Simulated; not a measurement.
# Dy2As4Cu2, PBE: a self-consistent calculation at fixed positions

Program: an electronic-structure code (development build), plane waves with its own PAW datasets. The cell is strained, with displaced atoms. It was generated, and needn't be a real material.

## Input

Lengths are in Å, energies in eV and positions fractional. Keys for the starting density, mixing and convergence are left out.

```yaml
crystal:
  lattice:
    - [3.801032, 0.019592, 0.005184]
    - [0.019592, 3.765227, 0.022002]
    - [0.013142, 0.055782, 9.89835]
  atoms:
    - { symbol: Dy, position: [0.254765, 0.262322, 0.239993] }
    - { symbol: Dy, position: [0.755018, 0.744469, 0.770011] }
    - { symbol: As, position: [0.753748, 0.250185, 0.000829] }
    - { symbol: As, position: [0.255219, 0.748155, 0.999017] }
    - { symbol: As, position: [0.734769, 0.749159, 0.339552] }
    - { symbol: As, position: [0.258637, 0.265359, 0.658562] }
    - { symbol: Cu, position: [0.739277, 0.256746, 0.500961] }
    - { symbol: Cu, position: [0.253983, 0.750652, 0.495952] }
kpoints:
  mp_grid: { grid: [5, 5, 2], shift: [0.5, 0.0, 0.5] }
magnetization:
  spin_polarized: false
scf:
  occupations: { method: fermi_dirac }
  lower_state_search: "off"
hamiltonian:
  pseudopotentials: { kind: paw }
  xc: pbe
basis:
  ecutwfc: 420
```

## Result

- Free energy: -53884.4236 eV per cell, -6735.5529 eV per atom (its zero depends on the PAW datasets)
- Energy extrapolated to zero smearing: -53883.6998 eV per cell
- Valence electrons: 138
- k-points at the start of the run: 25
- Spin: not polarised

Electrons near each atom are the smooth valence density's integral over a sphere (radii in Å: Dy 1.40, As 1.40, Cu 1.40). The spheres may overlap, only waves up to 11 Å⁻¹ are summed, and the values aren't ionic charges.

| Atom | Electrons |
|---|---|
| Dy 1 | 18.04 |
| Dy 2 | 18.00 |
| As 3 | 14.15 |
| As 4 | 14.15 |
| As 5 | 14.39 |
| As 6 | 14.35 |
| Cu 7 | 18.85 |
| Cu 8 | 18.86 |

Long-wave Fourier components of the smooth valence density, as its integral over the cell times exp(-iG·r), in electrons:

| h k l | d, Å | Re | Im |
|---|---|---|---|
| 0 0 1 | 9.898 | -20.1 | -0.55 |
| 0 0 2 | 4.949 | 16.5 | 2.60 |
| 1 0 0 | 3.801 | -3.30 | -0.06 |
| 0 1 0 | 3.765 | -3.57 | 0.10 |
| 1 0 1 | 3.551 | -7.42 | 2.32 |
| 1 0 -1 | 3.545 | 12.0 | -0.22 |
| 0 1 1 | 3.532 | -7.94 | 0.71 |
| 0 1 -1 | 3.506 | 9.77 | 1.22 |
| 0 0 3 | 3.299 | 4.61 | 0.25 |
| 1 0 2 | 3.018 | -22.7 | -0.15 |
| 0 1 2 | 3.013 | -23.0 | 0.90 |
| 1 0 -2 | 3.011 | 21.0 | 0.34 |
| 0 1 -2 | 2.980 | 25.1 | -0.83 |
| 1 1 0 | 2.689 | 4.58 | 1.19 |

This state isn't known to be the ground state.
